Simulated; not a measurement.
# GdCr3, PBE: a self-consistent calculation at fixed positions

Program: an electronic-structure code (development build), plane waves with its own PAW datasets. The cell is a known structure type with other elements put in, at an estimated volume. It was generated, and needn't be a real material.

## Input

Lengths are in Å, energies in eV and positions fractional. Keys for the starting density, mixing and convergence are left out.

```yaml
crystal:
  lattice:
    - [4.01893101, 0.0, 0.0]
    - [0.0, 4.01893101, 0.0]
    - [0.0, 0.0, 4.01893101]
  atoms:
    - { symbol: Gd, position: [0.0, 0.0, 0.0], spin: 7, spin_axis: [1.0, 0.0, 0.0] }
    - { symbol: Cr, position: [0.0, 0.5, 0.5], spin: 3, spin_axis: [-0.5, 0.86602, 0.0] }
    - { symbol: Cr, position: [0.5, 0.0, 0.5], spin: 3, spin_axis: [-0.49999, -0.86603, 0.0] }
    - { symbol: Cr, position: [0.5, 0.5, 0.0], spin: 3, spin_axis: [1.0, 1.0e-05, 0.0] }
kpoints:
  mp_grid: { grid: [5, 5, 5], shift: [0.5, 0.5, 0.5] }
magnetization:
  noncollinear: true
  spin_orbit: false
scf:
  occupations: { method: fermi_dirac }
hamiltonian:
  pseudopotentials: { kind: paw }
  xc: pbe
basis:
  ecutwfc: 420
```

## Result

- Free energy: -19462.4243 eV per cell, -4865.6061 eV per atom (its zero depends on the PAW datasets)
- Energy extrapolated to zero smearing: -19462.3340 eV per cell
- Valence electrons: 60
- k-points at the start of the run: 27
- Spin: spinor wavefunctions
- Total spin moment of the cell: about (4.2, 0.0, 0.0) μB

Electrons near each atom are the smooth valence density's integral over a sphere (radii in Å: Gd 1.40, Cr 1.40). The spheres may overlap, only waves up to 11 Å⁻¹ are summed, and the values aren't ionic charges. The spin moments are the program's own, under a smooth weight round each atom that overlaps its neighbours', so an atom can show some of a neighbour's spin and they needn't add up to the total.

| Atom | Electrons | Spin moment (x, y, z), μB |
|---|---|---|
| Gd 1 | 16.20 | 6.60, -0.01, 0.00 |
| Cr 2 | 13.35 | -2.50, 0.02, 0.00 |
| Cr 3 | 13.35 | -2.50, 0.01, 0.00 |
| Cr 4 | 13.34 | 2.61, -0.01, 0.00 |

Long-wave Fourier components of the smooth valence density, as its integral over the cell times exp(-iG·r), in electrons:

| h k l | d, Å | Re | Im |
|---|---|---|---|
| 0 0 1 | 4.019 | 1.87 | 0.00 |
| 0 1 0 | 4.019 | 1.92 | 0.00 |
| 1 0 0 | 4.019 | 1.92 | 0.00 |
| 0 1 1 | 2.842 | 0.92 | 0.00 |
| 0 1 -1 | 2.842 | 0.92 | 0.00 |
| 1 0 1 | 2.842 | 0.92 | 0.00 |
| 1 0 -1 | 2.842 | 0.92 | 0.00 |
| 1 1 0 | 2.842 | 0.93 | 0.00 |
| 1 -1 0 | 2.842 | 0.93 | 0.00 |
| 1 1 1 | 2.320 | 30.9 | 0.00 |
| 1 1 -1 | 2.320 | 30.9 | 0.00 |
| 1 -1 1 | 2.320 | 30.9 | 0.00 |
| 1 -1 -1 | 2.320 | 30.9 | 0.00 |
| 0 0 2 | 2.010 | 26.4 | 0.00 |

A later search on this cell and these settings reached a state 3.1 meV per atom lower, so the state above isn't the ground state.
